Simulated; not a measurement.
# Te2F8, B3LYP: a self-consistent calculation at fixed positions

Program: an electronic-structure code (development build), plane waves with its own PAW datasets. The cell is a known structure type with other elements put in, at an estimated volume. It was generated, and needn't be a real material.

## Input

Lengths are in Å, energies in eV and positions fractional. Keys for the starting density, mixing and convergence are left out.

```yaml
crystal:
  lattice:
    - [0.0, 5.109589, 3.143685]
    - [0.0, -5.109589, 3.143685]
    - [5.278, 0.0, -3.143685]
  atoms:
    - { symbol: Te, position: [0.0, 0.0, 0.0] }
    - { symbol: Te, position: [0.75, 0.25, 0.5] }
    - { symbol: F, position: [0.2787, 0.0055, 0.3182] }
    - { symbol: F, position: [0.6873, 0.9605, 0.6818] }
    - { symbol: F, position: [0.7105, 0.9373, 0.1818] }
    - { symbol: F, position: [0.7555, 0.5287, 0.8182] }
    - { symbol: F, position: [0.7701, 0.4919, 0.326] }
    - { symbol: F, position: [0.1659, 0.4441, 0.674] }
    - { symbol: F, position: [0.1941, 0.4159, 0.174] }
    - { symbol: F, position: [0.2419, 0.0201, 0.826] }
kpoints:
  mp_grid: { grid: [2, 2, 2], shift: [0, 0, 0] }
magnetization:
  spin_polarized: false
scf:
  occupations: { method: fermi_dirac }
hamiltonian:
  pseudopotentials: { kind: paw }
  xc: b3lyp
basis:
  ecutwfc: 420
```

## Result

The hybrid ran on the mesh above. Its free energy and density were then corrected to a 4×4×4 mesh, by adding the change that a BLYP run showed between the two meshes.

- Free energy: -20473.2180 eV per cell, -2047.3218 eV per atom (its zero depends on the PAW datasets)
- Valence electrons: 88
- k-points at the start of the run: 5
- Spin: not polarised

Electrons near each atom are the smooth valence density's integral over a sphere (radii in Å: Te 1.40, F 0.96). The spheres may overlap, only waves up to 11 Å⁻¹ are summed, and the values aren't ionic charges.

| Atom | Electrons |
|---|---|
| Te 1 | 13.82 |
| Te 2 | 13.82 |
| F 3 | 6.70 |
| F 4 | 6.70 |
| F 5 | 6.70 |
| F 6 | 6.70 |
| F 7 | 6.68 |
| F 8 | 6.68 |
| F 9 | 6.68 |
| F 10 | 6.68 |

Long-wave Fourier components of the smooth valence density, as its integral over the cell times exp(-iG·r), in electrons:

| h k l | d, Å | Re | Im |
|---|---|---|---|
| 0 1 0 | 4.776 | 12.6 | -13.6 |
| 0 1 -1 | 4.776 | 13.6 | 12.6 |
| 1 0 0 | 4.776 | 13.6 | 12.6 |
| 1 0 -1 | 4.776 | 12.6 | -13.6 |
| 1 -1 1 | 3.671 | 24.3 | 0.00 |
| 1 -1 -1 | 3.671 | 24.3 | 0.00 |
| 0 1 1 | 2.941 | 8.75 | 8.88 |
| 0 1 -2 | 2.941 | 8.88 | -8.75 |
| 1 0 1 | 2.941 | 8.88 | -8.75 |
| 1 0 -2 | 2.941 | 8.75 | 8.88 |
| 1 -2 0 | 2.881 | 8.23 | -8.41 |
| 1 -2 1 | 2.881 | 8.41 | 8.23 |
| 2 -1 0 | 2.881 | 8.41 | -8.23 |
| 2 -1 -1 | 2.881 | 8.23 | 8.41 |

This state isn't known to be the ground state.
